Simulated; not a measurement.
# Pb8Mg8Ba4, r2SCAN: a self-consistent calculation at fixed positions

Program: an electronic-structure code (development build), plane waves with its own PAW datasets. The cell is a crystal's, with a point defect. It was generated, and needn't be a real material.

## Input

Lengths are in Å, energies in eV and positions fractional. Keys for the starting density, mixing and convergence are left out.

```yaml
crystal:
  lattice:
    - [10.039166, -0.162934, 0.151367]
    - [-0.081467, 4.859675, -0.036357]
    - [0.183305, -0.088056, 11.91067]
  atoms:
    - { symbol: Pb, position: [0.996554, 0.505501, 0.857909] }
    - { symbol: Mg, position: [0.521746, 0.480418, 0.875046] }
    - { symbol: Pb, position: [0.257488, 0.981694, 0.132462] }
    - { symbol: Pb, position: [0.74641, 0.018635, 0.151737] }
    - { symbol: Mg, position: [0.992316, 0.998262, 0.015101] }
    - { symbol: Pb, position: [0.482907, 0.017853, 0.010621] }
    - { symbol: Mg, position: [0.262801, 0.429281, 0.992412] }
    - { symbol: Mg, position: [0.753298, 0.526123, 0.976349] }
    - { symbol: Mg, position: [0.04129, 0.47247, 0.627046] }
    - { symbol: Mg, position: [0.489219, 0.480935, 0.631933] }
    - { symbol: Mg, position: [0.260861, 0.998101, 0.350664] }
    - { symbol: Mg, position: [0.728664, 0.969994, 0.347373] }
    - { symbol: Ba, position: [0.001206, 0.530072, 0.236769] }
    - { symbol: Ba, position: [0.493318, 0.488303, 0.256862] }
    - { symbol: Ba, position: [0.244888, 0.022281, 0.747727] }
    - { symbol: Ba, position: [0.720444, 0.003822, 0.742457] }
    - { symbol: Pb, position: [0.99818, 0.026758, 0.487276] }
    - { symbol: Pb, position: [0.487144, 0.048462, 0.525756] }
    - { symbol: Pb, position: [0.240696, 0.564694, 0.499294] }
    - { symbol: Pb, position: [0.748357, 0.495072, 0.505934] }
kpoints:
  mp_grid: { grid: [2, 4, 2], shift: [0.5, 0.0, 0.0] }
magnetization:
  spin_polarized: false
scf:
  occupations: { method: fermi_dirac }
  lower_state_search: "off"
hamiltonian:
  pseudopotentials: { kind: paw }
  xc: r2scan
basis:
  ecutwfc: 500
```

## Result

- Free energy: -134640.0398 eV per cell, -6732.0020 eV per atom (its zero depends on the PAW datasets)
- Energy extrapolated to zero smearing: -134639.9363 eV per cell
- Valence electrons: 232
- k-points at the start of the run: 8
- Spin: not polarised

Electrons near each atom are the smooth valence density's integral over a sphere (radii in Å: Pb 1.40, Mg 1.40, Ba 1.40). The spheres may overlap, only waves up to 11 Å⁻¹ are summed, and the values aren't ionic charges.

| Atom | Electrons |
|---|---|
| Pb 1 | 12.21 |
| Mg 2 | 9.05 |
| Pb 3 | 12.37 |
| Pb 4 | 12.29 |
| Mg 5 | 8.83 |
| Pb 6 | 12.21 |
| Mg 7 | 8.90 |
| Mg 8 | 8.90 |
| Mg 9 | 9.10 |
| Mg 10 | 9.13 |
| Mg 11 | 9.01 |
| Mg 12 | 9.12 |
| Ba 13 | 7.36 |
| Ba 14 | 7.37 |
| Ba 15 | 7.37 |
| Ba 16 | 7.36 |
| Pb 17 | 12.12 |
| Pb 18 | 12.22 |
| Pb 19 | 12.23 |
| Pb 20 | 12.09 |

Long-wave Fourier components of the smooth valence density, as its integral over the cell times exp(-iG·r), in electrons:

| h k l | d, Å | Re | Im |
|---|---|---|---|
| 0 0 1 | 11.906 | -3.85 | -3.51 |
| 1 0 0 | 10.032 | -4.23 | -3.91 |
| 1 0 1 | 7.788 | -1.03 | 2.58 |
| 1 0 -1 | 7.560 | -2.05 | 1.06 |
| 0 0 2 | 5.953 | 40.7 | -7.08 |
| 1 0 2 | 5.188 | -7.38 | 1.07 |
| 1 0 -2 | 5.053 | 3.21 | -9.46 |
| 2 0 0 | 5.016 | -0.93 | -2.46 |
| 0 1 0 | 4.857 | 5.50 | -6.27 |
| 2 0 1 | 4.673 | 6.57 | 35.0 |
| 2 0 -1 | 4.573 | -4.78 | -22.8 |
| 0 1 -1 | 4.520 | -0.88 | 33.0 |
| 0 1 1 | 4.475 | 9.78 | -36.6 |
| 1 -1 0 | 4.429 | -5.62 | -6.99 |

This state isn't known to be the ground state.
